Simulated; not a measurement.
# Ge3Rh3Tm3, r2SCAN: a self-consistent calculation at fixed positions

Program: an electronic-structure code (development build), plane waves with its own PAW datasets. The cell is a known structure type with other elements put in, at an estimated volume. It was generated, and needn't be a real material.

## Input

Lengths are in Å, energies in eV and positions fractional. Keys for the starting density, mixing and convergence are left out.

```yaml
crystal:
  lattice:
    - [3.65128968, 6.32421583, 0.0]
    - [-3.65128968, 6.32421583, 0.0]
    - [0.0, 0.0, 3.57523094]
  atoms:
    - { symbol: Ge, position: [0.7349, 0.2651, 0.5] }
    - { symbol: Ge, position: [0.2651, 0.0, 0.5] }
    - { symbol: Ge, position: [0.0, 0.7349, 0.5] }
    - { symbol: Rh, position: [0.3333, 0.3334, 0.5] }
    - { symbol: Rh, position: [0.6667, 0.6666, 0.5] }
    - { symbol: Tm, position: [0.40225, 0.59775, 0.0] }
    - { symbol: Tm, position: [0.59775, 0.0, 0.0] }
    - { symbol: Tm, position: [0.0, 0.40225, 0.0] }
    - { symbol: Rh, position: [0.0, 0.0, 0.0] }
kpoints:
  mp_grid: { grid: [3, 3, 5], shift: [0.0, 0.0, 0.0] }
magnetization:
  spin_polarized: false
scf:
  occupations: { method: methfessel_paxton, width: 0.0436 }
hamiltonian:
  pseudopotentials: { kind: paw }
  xc: r2scan
basis:
  ecutwfc: 500
```

## Result

- Free energy: -70927.1741 eV per cell, -7880.7971 eV per atom (its zero depends on the PAW datasets)
- Energy extrapolated to zero smearing: -70927.1746 eV per cell
- Valence electrons: 162
- k-points at the start of the run: 23 (the crystal's symmetry wasn't imposed)
- Spin: not polarised

Electrons near each atom are the smooth valence density's integral over a sphere (radii in Å: Ge 1.40, Rh 1.40, Tm 1.40). The spheres may overlap, only waves up to 11 Å⁻¹ are summed, and the values aren't ionic charges.

| Atom | Electrons |
|---|---|
| Ge 1 | 13.06 |
| Ge 2 | 13.05 |
| Ge 3 | 13.06 |
| Rh 4 | 16.39 |
| Rh 5 | 16.39 |
| Tm 6 | 21.03 |
| Tm 7 | 21.03 |
| Tm 8 | 21.03 |
| Rh 9 | 16.42 |

Long-wave Fourier components of the smooth valence density, as the integral over the cell of the density times exp(-iG·r), in electrons:

| h k l | d, Å | Re | Im |
|---|---|---|---|
| 0 1 0 | 6.324 | -2.91 | 0.00 |
| 1 0 0 | 6.324 | -2.89 | 0.00 |
| 1 1 0 | 6.324 | -2.89 | 0.00 |
| 1 -1 0 | 3.651 | 2.00 | 13.2 |
| 1 2 0 | 3.651 | 2.01 | 13.2 |
| 2 1 0 | 3.651 | 2.01 | -13.2 |
| 0 0 1 | 3.575 | 7.76 | 0.00 |
| 0 2 0 | 3.162 | 17.5 | 0.00 |
| 2 0 0 | 3.162 | 17.5 | 0.00 |
| 2 2 0 | 3.162 | 17.5 | 0.00 |
| 0 1 1 | 3.112 | 4.03 | 0.00 |
| 0 1 -1 | 3.112 | 4.03 | 0.00 |
| 1 0 1 | 3.112 | 4.02 | 0.00 |
| 1 0 -1 | 3.112 | 4.02 | 0.00 |

This state isn't known to be the ground state. Spin polarisation was switched off, and a magnetic state may lie much lower.
